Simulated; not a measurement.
# C2K2O4, PBE: a self-consistent calculation at fixed positions

Program: an electronic-structure code (development build), plane waves with its own PAW datasets. The cell is a known structure type with other elements put in, then strained and with its atoms displaced. It was generated, and needn't be a real material.

## Input

Lengths are in Å, energies in eV and positions fractional. Keys for the starting density, mixing and convergence are left out.

```yaml
crystal:
  lattice:
    - [0.006287, 3.756064, 3.719753]
    - [3.811506, -0.01059, 3.73663]
    - [3.784271, 3.745706, 0.016644]
  atoms:
    - { symbol: C, position: [0.134428, 0.115224, 0.162753] }
    - { symbol: C, position: [0.866471, 0.820712, 0.909681] }
    - { symbol: K, position: [0.389028, 0.35984, 0.381417] }
    - { symbol: K, position: [0.662757, 0.598839, 0.61394] }
    - { symbol: O, position: [0.004686, 0.977848, 0.014058] }
    - { symbol: O, position: [0.502291, 0.981685, 0.003562] }
    - { symbol: O, position: [0.050198, 0.96614, 0.454321] }
    - { symbol: O, position: [0.046895, 0.520344, 0.977464] }
kpoints:
  mp_grid: { grid: [4, 4, 4], shift: [0.5, 0.5, 0.5] }
magnetization:
  spin_polarized: false
scf:
  occupations: { method: fermi_dirac }
  lower_state_search: "off"
hamiltonian:
  pseudopotentials: { kind: paw }
  xc: pbe
basis:
  ecutwfc: 420
```

## Result

- Free energy: -5839.6438 eV per cell, -729.9555 eV per atom (its zero depends on the PAW datasets)
- Energy extrapolated to zero smearing: -5839.6366 eV per cell
- Valence electrons: 50
- k-points at the start of the run: 32
- Spin: not polarised

Electrons near each atom are the smooth valence density's integral over a sphere (radii in Å: C 1.06, K 1.40, O 0.95). The spheres may overlap, only waves up to 11 Å⁻¹ are summed, and the values aren't ionic charges.

| Atom | Electrons |
|---|---|
| C 1 | 4.41 |
| C 2 | 4.09 |
| K 3 | 7.82 |
| K 4 | 7.82 |
| O 5 | 5.56 |
| O 6 | 5.69 |
| O 7 | 5.92 |
| O 8 | 5.82 |

Long-wave Fourier components of the smooth valence density, as the integral over the cell of the density times exp(-iG·r), in electrons:

| h k l | d, Å | Re | Im |
|---|---|---|---|
| 0 1 0 | 4.359 | 4.51 | 2.54 |
| 1 1 1 | 4.343 | -5.77 | 0.15 |
| 1 0 0 | 4.333 | 5.53 | -1.90 |
| 0 0 1 | 4.317 | 5.02 | -2.25 |
| 0 1 1 | 3.795 | 1.04 | -1.59 |
| 1 0 1 | 3.756 | -0.60 | -0.93 |
| 1 1 0 | 3.720 | -0.92 | 1.45 |
| 1 -1 0 | 2.677 | 11.4 | -4.71 |
| 1 2 1 | 2.668 | -12.1 | -4.83 |
| 1 1 2 | 2.662 | -12.5 | 2.70 |
| 1 0 -1 | 2.645 | 12.3 | -0.02 |
| 0 1 -1 | 2.643 | 11.9 | 5.12 |
| 2 1 1 | 2.643 | -11.3 | 4.64 |
| 0 2 1 | 2.291 | 9.67 | -0.46 |

This state isn't known to be the ground state.
